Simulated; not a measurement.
# Co6W2, PBE +U: a self-consistent calculation at fixed positions

Program: an electronic-structure code (development build), plane waves with its own PAW datasets. The cell is strained, with displaced atoms. It was generated, and needn't be a real material.

## Input

Lengths are in Å, energies in eV and positions fractional. Keys for the starting density, mixing and convergence are left out.

```yaml
crystal:
  lattice:
    - [2.323676, 4.33877, -0.067714]
    - [-2.663566, 4.535006, -0.131154]
    - [0.051049, -0.092392, 3.986456]
  atoms:
    - { symbol: Co, position: [0.84251, 0.840403, 0.268269] }
    - { symbol: Co, position: [0.171518, 0.647342, 0.75631] }
    - { symbol: Co, position: [0.321065, 0.842376, 0.255741] }
    - { symbol: Co, position: [0.181268, 0.159869, 0.754667] }
    - { symbol: Co, position: [0.838127, 0.319967, 0.240884] }
    - { symbol: Co, position: [0.657468, 0.197341, 0.760703] }
    - { symbol: W, position: [0.346226, 0.330063, 0.228212] }
    - { symbol: W, position: [0.658949, 0.665889, 0.757438] }
kpoints:
  mp_grid: { grid: [4, 4, 5], shift: [0.5, 0.0, 0.5] }
magnetization:
  spin_polarized: true
  magnetic_field: 64.48
scf:
  occupations: { method: fermi_dirac }
hamiltonian:
  pseudopotentials: { kind: paw }
  xc: pbe
  hubbard:
    projectors: all-electron-ortho-atomic
    sites:
      - { species: Co, l: d, u_eff: 2.87 }
      - { species: W, l: d, u_eff: 3.88 }
basis:
  ecutwfc: 420
```

## Result

- Free energy: -51502.9449 eV per cell, -6437.8681 eV per atom (its zero depends on the PAW datasets)
- Energy extrapolated to zero smearing: -51502.8723 eV per cell
- Valence electrons: 130
- k-points at the start of the run: 40
- Spin: collinear
- Total spin moment of the cell: about 3.2 μB

Electrons near each atom are the smooth valence density's integral over a sphere (radii in Å: Co 1.39, W 1.40). The spheres may overlap, only waves up to 11 Å⁻¹ are summed, and the values aren't ionic charges. The spin moments are the program's own, from other spheres that don't overlap.

| Atom | Electrons | Spin moment, μB |
|---|---|---|
| Co 1 | 17.40 | 1.04 |
| Co 2 | 17.60 | 0.72 |
| Co 3 | 17.46 | 1.01 |
| Co 4 | 17.56 | 0.71 |
| Co 5 | 17.55 | 0.93 |
| Co 6 | 17.65 | 0.77 |
| W 7 | 13.00 | -0.45 |
| W 8 | 12.85 | -0.55 |

Long-wave Fourier components of the smooth valence density, as its integral over the cell times exp(-iG·r), in electrons:

| h k l | d, Å | Re | Im |
|---|---|---|---|
| 0 1 0 | 4.486 | 3.44 | -3.35 |
| 1 1 0 | 4.423 | 7.65 | 1.18 |
| 1 0 0 | 4.201 | 3.31 | -2.29 |
| 0 0 1 | 3.983 | 2.37 | 0.19 |
| 0 1 -1 | 3.044 | -11.4 | 1.66 |
| 1 1 -1 | 3.027 | 8.45 | 2.08 |
| 0 1 1 | 2.917 | 7.94 | -8.67 |
| 1 1 1 | 2.897 | -7.28 | -2.28 |
| 1 0 -1 | 2.893 | -11.0 | 2.74 |
| 1 0 1 | 2.888 | 8.96 | -4.28 |
| 1 2 0 | 2.627 | -11.2 | -6.43 |
| 1 -1 0 | 2.487 | -10.7 | -3.35 |
| 2 1 0 | 2.456 | -11.0 | 3.89 |
| 1 2 -1 | 2.246 | -3.70 | 0.03 |

This state isn't known to be the ground state.
